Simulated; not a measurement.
# Ba2Ti2O6, r2SCAN: a self-consistent calculation at fixed positions

Program: an electronic-structure code (development build), plane waves with its own PAW datasets. The cell matches entry 2100858 of the Crystallography Open Database, at 1.020 times its volume per atom.

## Input

Lengths are in Å, energies in eV and positions fractional. Keys for the starting density, mixing and convergence are left out.

```yaml
crystal:
  lattice:
    - [4.0267966, 4.0267966, 0.0]
    - [0.0, 4.0267966, 4.04511944]
    - [4.0267966, 0.0, 4.04511944]
  atoms:
    - { symbol: Ba, position: [0.0, 0.0, 0.0] }
    - { symbol: Ba, position: [0.5, 0.5, 0.5] }
    - { symbol: Ti, position: [0.259, 0.241, 0.241] }
    - { symbol: Ti, position: [0.759, 0.741, 0.741] }
    - { symbol: O, position: [0.492, 0.008, 0.008] }
    - { symbol: O, position: [0.992, 0.508, 0.508] }
    - { symbol: O, position: [0.4925, 0.5075, 0.0075] }
    - { symbol: O, position: [0.9925, 0.0075, 0.5075] }
    - { symbol: O, position: [0.4925, 0.0075, 0.5075] }
    - { symbol: O, position: [0.9925, 0.5075, 0.0075] }
kpoints:
  mp_grid: { grid: [4, 4, 4], shift: [0.0, 0.5, 0.5] }
magnetization:
  spin_polarized: false
scf:
  occupations: { method: gaussian, width: 0.0396 }
hamiltonian:
  pseudopotentials: { kind: paw }
  xc: r2scan
basis:
  ecutwfc: 500
```

## Result

- Free energy: -20367.5762 eV per cell, -2036.7576 eV per atom (its zero depends on the PAW datasets)
- Energy extrapolated to zero smearing: -20367.5762 eV per cell
- Valence electrons: 80
- k-points at the start of the run: 11
- Spin: not polarised

Electrons near each atom are the smooth valence density's integral over a sphere (radii in Å: Ba 1.40, Ti 1.40, O 0.95). The spheres may overlap, only waves up to 11 Å⁻¹ are summed, and the values aren't ionic charges.

| Atom | Electrons |
|---|---|
| Ba 1 | 7.43 |
| Ba 2 | 7.43 |
| Ti 3 | 11.59 |
| Ti 4 | 11.59 |
| O 5 | 5.74 |
| O 6 | 5.74 |
| O 7 | 5.73 |
| O 8 | 5.73 |
| O 9 | 5.73 |
| O 10 | 5.73 |

Long-wave Fourier components of the smooth valence density, as its integral over the cell times exp(-iG·r), in electrons:

| h k l | d, Å | Re | Im |
|---|---|---|---|
| 0 1 1 | 4.045 | -16.9 | -1.07 |
| 1 0 1 | 4.027 | -17.0 | 0.00 |
| 1 1 0 | 4.027 | -17.0 | 0.00 |
| 1 0 -1 | 2.854 | 11.0 | -2.48 |
| 1 1 2 | 2.854 | 11.0 | 2.48 |
| 1 -1 0 | 2.854 | 11.0 | -2.48 |
| 1 2 1 | 2.854 | 11.0 | 2.48 |
| 0 1 -1 | 2.847 | 11.0 | 0.00 |
| 2 1 1 | 2.847 | 11.0 | 0.00 |
| 0 0 2 | 2.328 | 14.4 | -3.46 |
| 0 2 0 | 2.328 | 14.4 | -3.46 |
| 2 0 0 | 2.328 | 14.4 | 3.46 |
| 2 2 2 | 2.328 | 14.4 | -3.46 |
| 0 2 2 | 2.023 | 29.6 | -1.46 |

This state isn't known to be the ground state.
